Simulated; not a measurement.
# YGdSe2, r2SCAN: a self-consistent calculation at fixed positions

Program: an electronic-structure code (development build), plane waves with its own PAW datasets. The cell is a known structure type with other elements put in, at an estimated volume. It was generated, and needn't be a real material.

## Input

Lengths are in Å, energies in eV and positions fractional. Keys for the starting density, mixing and convergence are left out.

```yaml
crystal:
  lattice:
    - [4.209841, 0.0, 0.0]
    - [-2.104921, 3.645834, 0.0]
    - [-2.104921, 1.215275, 6.964477]
  atoms:
    - { symbol: "Y", position: [0.0, 0.0, 0.0] }
    - { symbol: Gd, position: [0.5, 0.5, 0.5] }
    - { symbol: Se, position: [0.24472, 0.75528, 0.73416] }
    - { symbol: Se, position: [0.75528, 0.24472, 0.26584] }
kpoints:
  mp_grid: { grid: [5, 5, 3], shift: [0.0, 0.0, 0.0] }
magnetization:
  spin_polarized: false
scf:
  occupations: { method: fermi_dirac }
  lower_state_search: standard
hamiltonian:
  pseudopotentials: { kind: paw }
  xc: r2scan
basis:
  ecutwfc: 500
```

## Result

- Free energy: -24162.7511 eV per cell, -6040.6878 eV per atom (its zero depends on the PAW datasets)
- Energy extrapolated to zero smearing: -24162.7062 eV per cell
- Valence electrons: 61
- k-points at the start of the run: 38 (the crystal's symmetry wasn't imposed)
- Spin: not polarised

Electrons near each atom are the smooth valence density's integral over a sphere (radii in Å: Y 1.40, Gd 1.40, Se 1.40). The spheres may overlap, only waves up to 11 Å⁻¹ are summed, and the values aren't ionic charges.

| Atom | Electrons |
|---|---|
| Y 1 | 8.73 |
| Gd 2 | 15.87 |
| Se 3 | 15.20 |
| Se 4 | 15.20 |

Long-wave Fourier components of the smooth valence density, as its integral over the cell times exp(-iG·r), in electrons:

| h k l | d, Å | Re | Im |
|---|---|---|---|
| 0 0 1 | 6.965 | -9.64 | 0.00 |
| 0 1 0 | 3.592 | -5.07 | 0.00 |
| 1 -1 -1 | 3.592 | -5.07 | 0.00 |
| 1 0 0 | 3.592 | -5.07 | 0.00 |
| 0 0 2 | 3.482 | -5.55 | 0.00 |
| 0 1 1 | 3.442 | -5.98 | 0.00 |
| 1 -1 0 | 3.442 | -5.97 | 0.00 |
| 1 0 -1 | 3.442 | -5.98 | 0.00 |
| 0 1 -1 | 2.990 | 37.3 | 0.00 |
| 1 -1 -2 | 2.990 | 37.3 | 0.00 |
| 1 0 1 | 2.990 | 37.3 | 0.00 |
| 0 1 2 | 2.747 | -1.72 | 0.00 |
| 1 -1 1 | 2.747 | -1.72 | 0.00 |
| 1 0 -2 | 2.747 | -1.73 | 0.00 |

This state isn't known to be the ground state.
